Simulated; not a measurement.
# Rh, r2SCAN: a self-consistent calculation at fixed positions

Program: an electronic-structure code (development build), plane waves with its own PAW datasets. The system is an isolated atom, molecule or cluster in a periodic box.

## Input

Lengths are in Å, energies in eV and positions fractional. Keys for the starting density, mixing and convergence are left out.

```yaml
crystal:
  lattice:
    - [10.950635, 0.0, 0.0]
    - [0.0, 11.928713, 0.0]
    - [0.0, 0.0, 9.972471]
  atoms:
    - { symbol: Rh, position: [0.766137, 0.980753, 0.906235] }
kpoints:
  mp_grid: { grid: [1, 1, 1], shift: [0.0, 0.0, 0.0] }
magnetization:
  spin_polarized: false
scf:
  occupations: { method: fermi_dirac }
  lower_state_search: "off"
hamiltonian:
  pseudopotentials: { kind: paw }
  xc: r2scan
basis:
  ecutwfc: 500
```

## Result

- Free energy: -6408.7099 eV per cell, -6408.7099 eV per atom (its zero depends on the PAW datasets)
- Energy extrapolated to zero smearing: -6408.5312 eV per cell
- Valence electrons: 17
- k-points at the start of the run: 1
- Spin: not polarised

Electrons near each atom are the smooth valence density's integral over a sphere (radii in Å: Rh 1.40). The spheres may overlap, only waves up to 11 Å⁻¹ are summed, and the values aren't ionic charges.

| Atom | Electrons |
|---|---|
| Rh 1 | 15.85 |

Long-wave Fourier components of the smooth valence density, as its integral over the cell times exp(-iG·r), in electrons:

| h k l | d, Å | Re | Im |
|---|---|---|---|
| 0 1 0 | 11.929 | 16.3 | 1.99 |
| 1 0 0 | 10.951 | 1.66 | 16.3 |
| 0 0 1 | 9.973 | 13.5 | 9.02 |
| 1 1 0 | 8.067 | -0.31 | 15.9 |
| 1 -1 0 | 8.067 | 3.50 | 15.5 |
| 0 1 1 | 7.651 | 11.9 | 10.3 |
| 0 1 -1 | 7.651 | 14.0 | -7.10 |
| 1 0 1 | 7.373 | -7.33 | 13.8 |
| 1 0 -1 | 7.373 | 9.97 | 12.1 |
| 1 1 1 | 6.272 | -8.68 | 12.5 |
| 1 1 -1 | 6.272 | 8.19 | 12.8 |
| 1 -1 1 | 6.272 | -5.44 | 14.2 |
| 1 -1 -1 | 6.272 | 11.0 | 10.5 |
| 0 2 0 | 5.964 | 14.6 | 3.60 |

This state isn't known to be the ground state.
